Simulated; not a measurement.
# Li3PrSb2, PBEsol: a self-consistent calculation at fixed positions

Program: an electronic-structure code (development build), plane waves with its own PAW datasets. The cell is a known structure type with other elements put in, then strained and with its atoms displaced. It was generated, and needn't be a real material.

## Input

Lengths are in Å, energies in eV and positions fractional. Keys for the starting density, mixing and convergence are left out.

```yaml
crystal:
  lattice:
    - [2.242593, 4.077735, 0.149665]
    - [-2.242679, 4.077784, -0.008014]
    - [0.251189, 0.130282, 6.998532]
  atoms:
    - { symbol: Li, position: [0.3511, 0.299281, 0.641572] }
    - { symbol: Li, position: [0.66193, 0.671401, 0.369101] }
    - { symbol: Li, position: [0.00977, 0.990789, 0.488721] }
    - { symbol: Pr, position: [0.98556, 0.998909, 0.995425] }
    - { symbol: Sb, position: [0.34272, 0.303765, 0.260501] }
    - { symbol: Sb, position: [0.662904, 0.650539, 0.748861] }
kpoints:
  mp_grid: { grid: [5, 5, 3], shift: [0.5, 0.5, 0.5] }
magnetization:
  spin_polarized: false
scf:
  occupations: { method: fermi_dirac }
  lower_state_search: "off"
hamiltonian:
  pseudopotentials: { kind: paw }
  xc: pbesol
basis:
  ecutwfc: 420
```

## Result

- Free energy: -20270.8596 eV per cell, -3378.4766 eV per atom (its zero depends on the PAW datasets)
- Energy extrapolated to zero smearing: -20270.5954 eV per cell
- Valence electrons: 52
- k-points at the start of the run: 38
- Spin: not polarised

Electrons near each atom are the smooth valence density's integral over a sphere (radii in Å: Li 1.40, Pr 1.40, Sb 1.40). The spheres may overlap, only waves up to 11 Å⁻¹ are summed, and the values aren't ionic charges.

| Atom | Electrons |
|---|---|
| Li 1 | 2.87 |
| Li 2 | 2.89 |
| Li 3 | 2.60 |
| Pr 4 | 10.42 |
| Sb 5 | 13.28 |
| Sb 6 | 13.29 |

Long-wave Fourier components of the smooth valence density, as its integral over the cell times exp(-iG·r), in electrons:

| h k l | d, Å | Re | Im |
|---|---|---|---|
| 0 0 1 | 6.982 | 3.76 | 0.27 |
| 1 1 0 | 4.076 | -3.40 | -0.76 |
| 0 1 0 | 3.927 | -1.87 | -1.43 |
| 1 0 0 | 3.921 | -4.33 | 0.86 |
| 1 1 1 | 3.576 | 21.7 | 2.47 |
| 1 0 1 | 3.541 | -7.86 | 1.30 |
| 0 0 2 | 3.491 | -11.8 | 1.90 |
| 0 1 -1 | 3.490 | 20.8 | 2.79 |
| 1 1 -1 | 3.466 | -8.03 | -1.67 |
| 0 1 1 | 3.359 | -8.55 | -1.74 |
| 1 0 -1 | 3.308 | 20.0 | 0.86 |
| 1 0 2 | 2.717 | 13.5 | 0.41 |
| 1 1 2 | 2.700 | 16.7 | 1.41 |
| 0 1 -2 | 2.669 | 15.9 | 1.43 |

This state isn't known to be the ground state.
